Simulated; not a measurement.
# Tm2H2Si4, PBE: a self-consistent calculation at fixed positions

Program: an electronic-structure code (development build), plane waves with its own PAW datasets. The cell is a known structure type with other elements put in, at an estimated volume. It was generated, and needn't be a real material.

## Input

Lengths are in Å, energies in eV and positions fractional. Keys for the starting density, mixing and convergence are left out.

```yaml
crystal:
  lattice:
    - [3.94212323, 0.0, 0.0]
    - [1.97106161, -8.315049, 0.0]
    - [0.0, 0.0, -3.83113021]
  atoms:
    - { symbol: Tm, position: [0.1052, 0.7896, 0.75], spin: 1.0 }
    - { symbol: Tm, position: [0.8948, 0.2104, 0.25], spin: 1.0 }
    - { symbol: H, position: [0.7478, 0.5044, 0.75], spin: 0.6 }
    - { symbol: H, position: [0.2522, 0.4956, 0.25], spin: 0.6 }
    - { symbol: Si, position: [0.455, 0.09, 0.75], spin: 0.6 }
    - { symbol: Si, position: [0.545, 0.91, 0.25], spin: 0.6 }
    - { symbol: Si, position: [0.316, 0.368, 0.75], spin: 0.6 }
    - { symbol: Si, position: [0.684, 0.632, 0.25], spin: 0.6 }
kpoints:
  mp_grid: { grid: [5, 2, 5], shift: [0.5, 0.0, 0.0] }
magnetization:
  spin_polarized: true
scf:
  occupations: { method: fermi_dirac }
  lower_state_search: "off"
hamiltonian:
  pseudopotentials: { kind: paw }
  xc: pbe
total_charge: -1
basis:
  ecutwfc: 420
```

## Result

- Free energy: -28387.3160 eV per cell, -3548.4145 eV per atom (its zero depends on the PAW datasets)
- Valence electrons: 65
- Spin: collinear
- Total spin moment of the cell: about 2.3 μB

Electrons near each atom are the smooth valence density's integral over a sphere (radii in Å: Tm 1.40, H 0.66, Si 1.40). The spheres may overlap, only waves up to 11 Å⁻¹ are summed, and the values aren't ionic charges. The spin moments are the program's own, from other spheres that don't overlap.

| Atom | Electrons | Spin moment, μB |
|---|---|---|
| Tm 1 | 21.02 | 1.22 |
| Tm 2 | 21.02 | 1.22 |
| H 3 | 0.52 | 0.00 |
| H 4 | 0.52 | 0.00 |
| Si 5 | 3.69 | -0.01 |
| Si 6 | 3.69 | -0.01 |
| Si 7 | 3.33 | -0.01 |
| Si 8 | 3.33 | -0.01 |

Long-wave Fourier components of the smooth valence density, as its integral over the cell times exp(-iG·r), in electrons:

| h k l | d, Å | Re | Im |
|---|---|---|---|
| 0 1 0 | 8.315 | 9.94 | 0.00 |
| 0 2 0 | 4.157 | -29.5 | 0.00 |
| 1 0 0 | 3.836 | 23.0 | 0.00 |
| 1 1 0 | 3.836 | 23.0 | 0.00 |
| 0 1 1 | 3.480 | -29.0 | 0.00 |
| 0 1 -1 | 3.480 | 29.0 | 0.00 |
| 1 -1 0 | 3.213 | -12.2 | 0.00 |
| 1 2 0 | 3.213 | -12.2 | 0.00 |
| 0 2 1 | 2.817 | -14.6 | 0.00 |
| 0 2 -1 | 2.817 | 14.6 | 0.00 |
| 0 3 0 | 2.772 | -20.6 | 0.00 |
| 1 0 1 | 2.711 | 18.7 | 0.00 |
| 1 0 -1 | 2.711 | -18.7 | 0.00 |
| 1 1 1 | 2.711 | -18.7 | 0.00 |

This state isn't known to be the ground state. An open f shell has many self-consistent states, and a run often ends in a higher one.
